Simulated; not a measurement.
# Si8Ba6, a composed functional: a self-consistent calculation at fixed positions

Program: an electronic-structure code (development build), plane waves with its own PAW datasets. The cell is a slab in vacuum. It was generated, and needn't be a real material.

## Input

Lengths are in Å, energies in eV and positions fractional. Keys for the starting density, mixing and convergence are left out.

```yaml
crystal:
  lattice:
    - [7.763452, 0.0, 0.0]
    - [1.096556, -9.229949, 0.0]
    - [0.0, 0.0, 13.74367]
  atoms:
    - { symbol: Si, position: [0.502091, 0.96138, 0.263088] }
    - { symbol: Si, position: [0.928206, 0.289412, 0.319255] }
    - { symbol: Si, position: [0.267246, 0.385811, 0.094903] }
    - { symbol: Si, position: [0.033671, 0.789268, 0.299426] }
    - { symbol: Si, position: [0.864197, 0.021503, 0.028522] }
    - { symbol: Si, position: [0.417897, 0.150697, 0.346247] }
    - { symbol: Si, position: [0.701635, 0.533336, 0.062637] }
    - { symbol: Si, position: [0.439159, 0.546486, 0.128247] }
    - { symbol: Ba, position: [0.626179, 0.234313, 0.160329] }
    - { symbol: Ba, position: [0.517214, 0.854579, 0.035559] }
    - { symbol: Ba, position: [0.042971, 0.691672, 0.067139] }
    - { symbol: Ba, position: [0.236947, 0.476084, 0.314822] }
    - { symbol: Ba, position: [0.137887, 0.086203, 0.189383] }
    - { symbol: Ba, position: [0.714088, 0.628743, 0.282583] }
kpoints:
  mp_grid: { grid: [3, 2, 1], shift: [0.0, 0.5, 0.0] }
magnetization:
  spin_polarized: false
scf:
  occupations: { method: fermi_dirac, width: 0.0744 }
  lower_state_search: "off"
hamiltonian:
  pseudopotentials: { kind: paw }
  xc: { exchange: r2scan, correlation: pbesol }
basis:
  ecutwfc: 500
```

## Result

- Free energy: -40969.4313 eV per cell, -2926.3879 eV per atom (its zero depends on the PAW datasets)
- Energy extrapolated to zero smearing: -40969.2738 eV per cell
- Valence electrons: 92
- k-points at the start of the run: 3
- Spin: not polarised

Electrons near each atom are the smooth valence density's integral over a sphere (radii in Å: Si 1.40, Ba 1.40). The spheres may overlap, only waves up to 11 Å⁻¹ are summed, and the values aren't ionic charges.

| Atom | Electrons |
|---|---|
| Si 1 | 3.34 |
| Si 2 | 2.94 |
| Si 3 | 3.31 |
| Si 4 | 2.93 |
| Si 5 | 2.96 |
| Si 6 | 3.24 |
| Si 7 | 3.29 |
| Si 8 | 3.70 |
| Ba 9 | 7.48 |
| Ba 10 | 7.39 |
| Ba 11 | 7.41 |
| Ba 12 | 7.44 |
| Ba 13 | 7.46 |
| Ba 14 | 7.42 |

Long-wave Fourier components of the smooth valence density, as its integral over the cell times exp(-iG·r), in electrons:

| h k l | d, Å | Re | Im |
|---|---|---|---|
| 0 0 1 | 13.744 | 28.3 | -61.5 |
| 0 1 0 | 9.230 | -4.41 | 3.38 |
| 1 0 0 | 7.709 | -3.65 | -1.36 |
| 0 1 1 | 7.662 | 0.73 | 12.6 |
| 0 1 -1 | 7.662 | 6.96 | 2.15 |
| 0 0 2 | 6.872 | -12.1 | -15.0 |
| 1 0 1 | 6.724 | -6.05 | 5.44 |
| 1 0 -1 | 6.724 | -0.25 | 1.79 |
| 1 1 0 | 6.293 | -5.51 | 3.68 |
| 1 1 1 | 5.722 | 4.62 | 4.82 |
| 1 1 -1 | 5.722 | 1.69 | -2.04 |
| 1 -1 0 | 5.601 | 2.59 | -2.16 |
| 0 1 2 | 5.512 | 2.77 | 5.93 |
| 0 1 -2 | 5.512 | 3.90 | 13.6 |

This state isn't known to be the ground state.
